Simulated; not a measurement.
# YRbSe2, a composed functional: a self-consistent calculation at fixed positions

Program: an electronic-structure code (development build), plane waves with its own PAW datasets. The cell is a known structure type with other elements put in, at an estimated volume, with no exact symmetry. It was generated, and needn't be a real material.

## Input

Lengths are in Å, energies in eV and positions fractional. Keys for the starting density, mixing and convergence are left out.

```yaml
crystal:
  lattice:
    - [4.15341021, 0.04998893, -0.01181224]
    - [-2.03341345, 3.69629089, -0.03780057]
    - [-2.08449736, 1.12048617, 7.95021077]
  atoms:
    - { symbol: "Y", position: [0.506118, 0.501204, 0.49662] }
    - { symbol: Rb, position: [0.984412, 0.979114, 0.987553] }
    - { symbol: Se, position: [0.2251, 0.732227, 0.692181] }
    - { symbol: Se, position: [0.77854, 0.246467, 0.306368] }
kpoints:
  mp_grid: { grid: [5, 5, 3], shift: [0.0, 0.0, 0.5] }
magnetization:
  spin_polarized: false
scf:
  occupations: { method: fermi_dirac, width: 0.0138 }
  lower_state_search: "off"
hamiltonian:
  pseudopotentials: { kind: paw }
  xc:
    exchange: { pbe: { weight: 1.0, kappa: 0.828, mu: 0.2735 } }
    correlation: pbesol
basis:
  ecutwfc: 420
```

## Result

- Free energy: -18207.1730 eV per cell, -4551.7933 eV per atom (its zero depends on the PAW datasets)
- Energy extrapolated to zero smearing: -18207.1730 eV per cell
- Valence electrons: 52
- k-points at the start of the run: 38
- Spin: not polarised

Electrons near each atom are the smooth valence density's integral over a sphere (radii in Å: Y 1.40, Rb 1.40, Se 1.40). The spheres may overlap, only waves up to 11 Å⁻¹ are summed, and the values aren't ionic charges.

| Atom | Electrons |
|---|---|
| Y 1 | 8.81 |
| Rb 2 | 7.46 |
| Se 3 | 15.16 |
| Se 4 | 15.15 |

Long-wave Fourier components of the smooth valence density, as its integral over the cell times exp(-iG·r), in electrons:

| h k l | d, Å | Re | Im |
|---|---|---|---|
| 0 0 1 | 7.957 | -12.4 | 0.36 |
| 0 0 2 | 3.979 | -7.08 | 0.98 |
| 0 1 0 | 3.689 | -2.30 | 0.67 |
| 1 0 0 | 3.612 | 2.96 | 0.69 |
| 1 -1 -1 | 3.547 | 4.54 | -0.71 |
| 0 1 1 | 3.528 | -11.1 | -0.47 |
| 1 0 -1 | 3.518 | -12.6 | 0.11 |
| 1 -1 0 | 3.444 | -12.7 | 1.51 |
| 0 1 -1 | 3.191 | 31.8 | 1.44 |
| 1 0 1 | 3.099 | 29.1 | 0.53 |
| 1 -1 -2 | 3.067 | 27.9 | -2.81 |
| 1 0 -2 | 2.929 | 10.2 | -0.04 |
| 0 1 2 | 2.901 | 13.5 | 2.08 |
| 1 -1 1 | 2.879 | 8.80 | -0.51 |

This state isn't known to be the ground state.
